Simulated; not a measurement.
# PbAg2Sn2, PBEsol: a self-consistent calculation at fixed positions

Program: an electronic-structure code (development build), plane waves with its own PAW datasets. The cell is a known structure type with other elements put in, then strained and with its atoms displaced. It was generated, and needn't be a real material.

## Input

Lengths are in Å, energies in eV and positions fractional. Keys for the starting density, mixing and convergence are left out.

```yaml
crystal:
  lattice:
    - [-0.056576, 4.821917, -0.08039]
    - [4.79869, -0.056576, 0.103501]
    - [2.248944, 2.477517, -5.591687]
  atoms:
    - { symbol: Pb, position: [0.977631, 0.929866, 0.036495] }
    - { symbol: Ag, position: [0.74895, 0.227674, 0.481726] }
    - { symbol: Ag, position: [0.243609, 0.777471, 0.440314] }
    - { symbol: Sn, position: [0.378646, 0.372328, 0.253903] }
    - { symbol: Sn, position: [0.636345, 0.621975, 0.732789] }
kpoints:
  mp_grid: { grid: [4, 4, 3], shift: [0.0, 0.0, 0.0] }
magnetization:
  spin_polarized: false
scf:
  occupations: { method: fermi_dirac, width: 0.0146 }
  lower_state_search: "off"
hamiltonian:
  pseudopotentials: { kind: paw }
  xc: pbesol
basis:
  ecutwfc: 420
```

## Result

- Free energy: -38698.0457 eV per cell, -7739.6091 eV per atom (its zero depends on the PAW datasets)
- Energy extrapolated to zero smearing: -38698.0443 eV per cell
- Valence electrons: 80
- k-points at the start of the run: 26
- Spin: not polarised

Electrons near each atom are the smooth valence density's integral over a sphere (radii in Å: Pb 1.40, Ag 1.40, Sn 1.40). The spheres may overlap, only waves up to 11 Å⁻¹ are summed, and the values aren't ionic charges.

| Atom | Electrons |
|---|---|
| Pb 1 | 11.84 |
| Ag 2 | 18.10 |
| Ag 3 | 18.15 |
| Sn 4 | 12.36 |
| Sn 5 | 12.23 |

Long-wave Fourier components of the smooth valence density, as its integral over the cell times exp(-iG·r), in electrons:

| h k l | d, Å | Re | Im |
|---|---|---|---|
| 0 0 1 | 5.597 | -22.6 | -10.7 |
| 1 0 1 | 4.480 | -8.67 | -2.04 |
| 0 1 0 | 4.477 | -0.99 | 3.99 |
| 1 0 0 | 4.374 | -4.05 | 2.10 |
| 0 1 1 | 4.340 | -4.75 | 1.10 |
| 1 -1 0 | 3.438 | -1.00 | -4.75 |
| 1 1 1 | 3.361 | -0.81 | -3.73 |
| 0 1 -1 | 3.008 | 11.2 | 6.16 |
| 1 -1 1 | 3.002 | 28.8 | 3.02 |
| 1 0 2 | 2.998 | 25.7 | 1.55 |
| 1 0 -1 | 2.905 | 21.5 | 0.88 |
| 1 1 0 | 2.891 | 29.9 | 4.12 |
| 0 1 2 | 2.885 | 17.2 | -0.03 |
| 1 1 2 | 2.873 | 26.6 | 12.3 |

This state isn't known to be the ground state.
